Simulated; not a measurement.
# S4CdAl2, a composed functional: a self-consistent calculation at fixed positions

Program: an electronic-structure code (development build), plane waves with its own PAW datasets. The cell is a slab in vacuum. It was generated, and needn't be a real material.

## Input

Lengths are in Å, energies in eV and positions fractional. Keys for the starting density, mixing and convergence are left out.

```yaml
crystal:
  lattice:
    - [5.530122, 0.0, 0.0]
    - [2.790003, 9.922385, 0.0]
    - [0.0, 0.0, 19.47720493]
  atoms:
    - { symbol: S, position: [0.424336, 0.604476, 0.46520156] }
    - { symbol: S, position: [0.643557, 0.21958, 0.43640759] }
    - { symbol: S, position: [0.081593, 0.355956, 0.54406142] }
    - { symbol: S, position: [0.258475, 0.990626, 0.50927824] }
    - { symbol: Cd, position: [0.609376, 0.793533, 0.48898915] }
    - { symbol: Al, position: [0.78988, 0.416645, 0.45221882] }
    - { symbol: Al, position: [0.216955, 0.552363, 0.56359241] }
kpoints:
  mp_grid: { grid: [4, 2, 1], shift: [0.0, 0.5, 0.0] }
magnetization:
  spin_polarized: false
scf:
  occupations: { method: gaussian, width: 0.016 }
  lower_state_search: "off"
hamiltonian:
  pseudopotentials: { kind: paw }
  xc: { exchange: { b88: 0.75, rpbe: 0.25 }, correlation: vwn5 }
efield:
  axis: 3
  dipole_correction: true
  amplitude: 0.068
basis:
  ecutwfc: 420
```

## Result

- Free energy: -13122.3512 eV per cell, -1874.6216 eV per atom (its zero depends on the PAW datasets)
- Energy extrapolated to zero smearing: -13122.3494 eV per cell
- Valence electrons: 50
- k-points at the start of the run: 4
- Spin: not polarised

Electrons near each atom are the smooth valence density's integral over a sphere (radii in Å: S 1.32, Cd 1.40, Al 1.40). The spheres may overlap, only waves up to 11 Å⁻¹ are summed, and the values aren't ionic charges.

| Atom | Electrons |
|---|---|
| S 1 | 5.36 |
| S 2 | 5.01 |
| S 3 | 5.21 |
| S 4 | 5.00 |
| Cd 5 | 18.66 |
| Al 6 | 1.89 |
| Al 7 | 1.82 |

Long-wave Fourier components of the smooth valence density, as its integral over the cell times exp(-iG·r), in electrons:

| h k l | d, Å | Re | Im |
|---|---|---|---|
| 0 0 1 | 19.477 | -47.8 | -2.74 |
| 0 1 0 | 9.922 | -0.25 | 11.5 |
| 0 0 2 | 9.739 | 41.9 | 5.03 |
| 0 1 1 | 8.841 | 0.11 | -12.6 |
| 0 1 -1 | 8.841 | -0.56 | -11.2 |
| 0 1 2 | 6.950 | 0.40 | 14.2 |
| 0 1 -2 | 6.950 | 2.55 | 11.9 |
| 0 0 3 | 6.492 | -33.9 | -6.54 |
| 0 1 3 | 5.433 | -0.65 | -15.6 |
| 0 1 -3 | 5.433 | -5.38 | -13.2 |
| 1 1 0 | 5.331 | -9.91 | -13.6 |
| 1 0 0 | 5.324 | -15.9 | 5.33 |
| 1 1 1 | 5.141 | 10.4 | 11.1 |
| 1 1 -1 | 5.141 | 9.77 | 16.2 |

This state isn't known to be the ground state.
